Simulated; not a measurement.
# Hg2Sb2O8Li2, a composed functional: a self-consistent calculation at fixed positions

Program: an electronic-structure code (development build), plane waves with its own PAW datasets. The cell is a known structure type with other elements put in, at an estimated volume. It was generated, and needn't be a real material.

## Input

Lengths are in Å, energies in eV and positions fractional. Keys for the starting density, mixing and convergence are left out.

```yaml
crystal:
  lattice:
    - [4.81559, 0.0, 0.0]
    - [0.0, 4.81559, 0.0]
    - [0.0, 0.0, 8.438444]
  atoms:
    - { symbol: Hg, position: [0.5, 0.0, 0.16122] }
    - { symbol: Hg, position: [0.0, 0.5, 0.83878] }
    - { symbol: Sb, position: [0.0, 0.5, 0.2596] }
    - { symbol: Sb, position: [0.5, 0.0, 0.7404] }
    - { symbol: O, position: [0.1845, 0.3155, 0.1388] }
    - { symbol: O, position: [0.3155, 0.8155, 0.8612] }
    - { symbol: O, position: [0.8155, 0.6845, 0.1388] }
    - { symbol: O, position: [0.6845, 0.1845, 0.8612] }
    - { symbol: O, position: [0.196, 0.696, 0.3699] }
    - { symbol: O, position: [0.696, 0.804, 0.6301] }
    - { symbol: O, position: [0.804, 0.304, 0.3699] }
    - { symbol: O, position: [0.304, 0.196, 0.6301] }
    - { symbol: Li, position: [0.5, 0.5, 0.5] }
    - { symbol: Li, position: [0.0, 0.0, 0.5] }
kpoints:
  mp_grid: { grid: [4, 4, 2], shift: [0.5, 0.5, 0.0] }
magnetization:
  spin_polarized: false
scf:
  occupations: { method: methfessel_paxton, width: 0.0562 }
  lower_state_search: "off"
hamiltonian:
  pseudopotentials: { kind: paw }
  xc: { exchange: { b88: 0.59, slater: 0.41 }, correlation: lyp }
basis:
  ecutwfc: 420
```

## Result

- Free energy: -45018.8055 eV per cell, -3215.6290 eV per atom (its zero depends on the PAW datasets)
- Energy extrapolated to zero smearing: -45018.8055 eV per cell
- Valence electrons: 124
- k-points at the start of the run: 6
- Spin: not polarised

Electrons near each atom are the smooth valence density's integral over a sphere (radii in Å: Hg 1.40, Sb 1.40, O 0.95, Li 1.40). The spheres may overlap, only waves up to 11 Å⁻¹ are summed, and the values aren't ionic charges.

| Atom | Electrons |
|---|---|
| Hg 1 | 18.40 |
| Hg 2 | 18.40 |
| Sb 3 | 17.36 |
| Sb 4 | 17.36 |
| O 5 | 5.96 |
| O 6 | 5.96 |
| O 7 | 5.96 |
| O 8 | 5.96 |
| O 9 | 5.97 |
| O 10 | 5.97 |
| O 11 | 5.97 |
| O 12 | 5.97 |
| Li 13 | 3.19 |
| Li 14 | 3.19 |

Long-wave Fourier components of the smooth valence density, as its integral over the cell times exp(-iG·r), in electrons:

| h k l | d, Å | Re | Im |
|---|---|---|---|
| 0 0 1 | 8.438 | 11.6 | 0.00 |
| 0 0 2 | 4.219 | -35.5 | 0.00 |
| 0 1 1 | 4.183 | 0.00 | 7.14 |
| 0 1 -1 | 4.183 | 0.00 | -7.14 |
| 1 0 1 | 4.183 | 0.00 | -7.14 |
| 1 0 -1 | 4.183 | 0.00 | 7.14 |
| 1 1 0 | 3.405 | -47.6 | 0.00 |
| 1 -1 0 | 3.405 | -47.6 | 0.00 |
| 0 1 2 | 3.174 | 0.00 | -24.4 |
| 0 1 -2 | 3.174 | 0.00 | 24.4 |
| 1 0 2 | 3.174 | 0.00 | 24.4 |
| 1 0 -2 | 3.174 | 0.00 | -24.4 |
| 1 1 1 | 3.158 | -16.8 | -0.35 |
| 1 1 -1 | 3.158 | -16.8 | 0.35 |

This state isn't known to be the ground state.
